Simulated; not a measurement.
# Au2SnNd, PBE: a self-consistent calculation at fixed positions

Program: an electronic-structure code (development build), plane waves with its own PAW datasets. The cell is a known structure type with other elements put in, then strained and with its atoms displaced. It was generated, and needn't be a real material.

## Input

Lengths are in Å, energies in eV and positions fractional. Keys for the starting density, mixing and convergence are left out.

```yaml
crystal:
  lattice:
    - [0.007101, 3.468943, 3.455653]
    - [3.480144, -0.00035, 3.463104]
    - [3.47625, 3.472501, 0.003543]
  atoms:
    - { symbol: Au, position: [0.209595, 0.319934, 0.208276] }
    - { symbol: Au, position: [0.635257, 0.82082, 0.825142] }
    - { symbol: Sn, position: [0.013817, 0.985573, 0.994222] }
    - { symbol: Nd, position: [0.466537, 0.459666, 0.545466] }
kpoints:
  mp_grid: { grid: [5, 5, 5], shift: [0.5, 0.5, 0.5] }
magnetization:
  spin_polarized: false
scf:
  occupations: { method: fermi_dirac }
  lower_state_search: "off"
hamiltonian:
  pseudopotentials: { kind: paw }
  xc: pbe
basis:
  ecutwfc: 420
```

## Result

- Free energy: -39653.4328 eV per cell, -9913.3582 eV per atom (its zero depends on the PAW datasets)
- Energy extrapolated to zero smearing: -39653.1500 eV per cell
- Valence electrons: 66
- k-points at the start of the run: 63
- Spin: not polarised

Electrons near each atom are the smooth valence density's integral over a sphere (radii in Å: Au 1.40, Sn 1.40, Nd 1.40). The spheres may overlap, only waves up to 11 Å⁻¹ are summed, and the values aren't ionic charges.

| Atom | Electrons |
|---|---|
| Au 1 | 18.02 |
| Au 2 | 18.10 |
| Sn 3 | 12.41 |
| Nd 4 | 11.78 |

Long-wave Fourier components of the smooth valence density, as its integral over the cell times exp(-iG·r), in electrons:

| h k l | d, Å | Re | Im |
|---|---|---|---|
| 0 1 0 | 4.009 | 1.53 | -1.40 |
| 1 1 1 | 4.008 | -2.54 | -0.94 |
| 0 0 1 | 4.003 | 11.8 | 1.79 |
| 1 0 0 | 3.997 | -4.49 | -5.81 |
| 0 1 1 | 3.475 | -4.10 | 13.7 |
| 1 0 1 | 3.471 | -7.30 | -10.8 |
| 1 1 0 | 3.458 | -9.51 | 2.37 |
| 1 1 2 | 2.457 | 27.8 | -2.72 |
| 1 2 1 | 2.455 | 27.4 | -6.18 |
| 1 -1 0 | 2.454 | 22.4 | 13.4 |
| 0 1 -1 | 2.451 | 27.4 | -3.08 |
| 2 1 1 | 2.448 | 28.2 | 9.35 |
| 1 0 -1 | 2.447 | 23.7 | 10.2 |
| 1 2 2 | 2.096 | 8.03 | -3.87 |

This state isn't known to be the ground state.
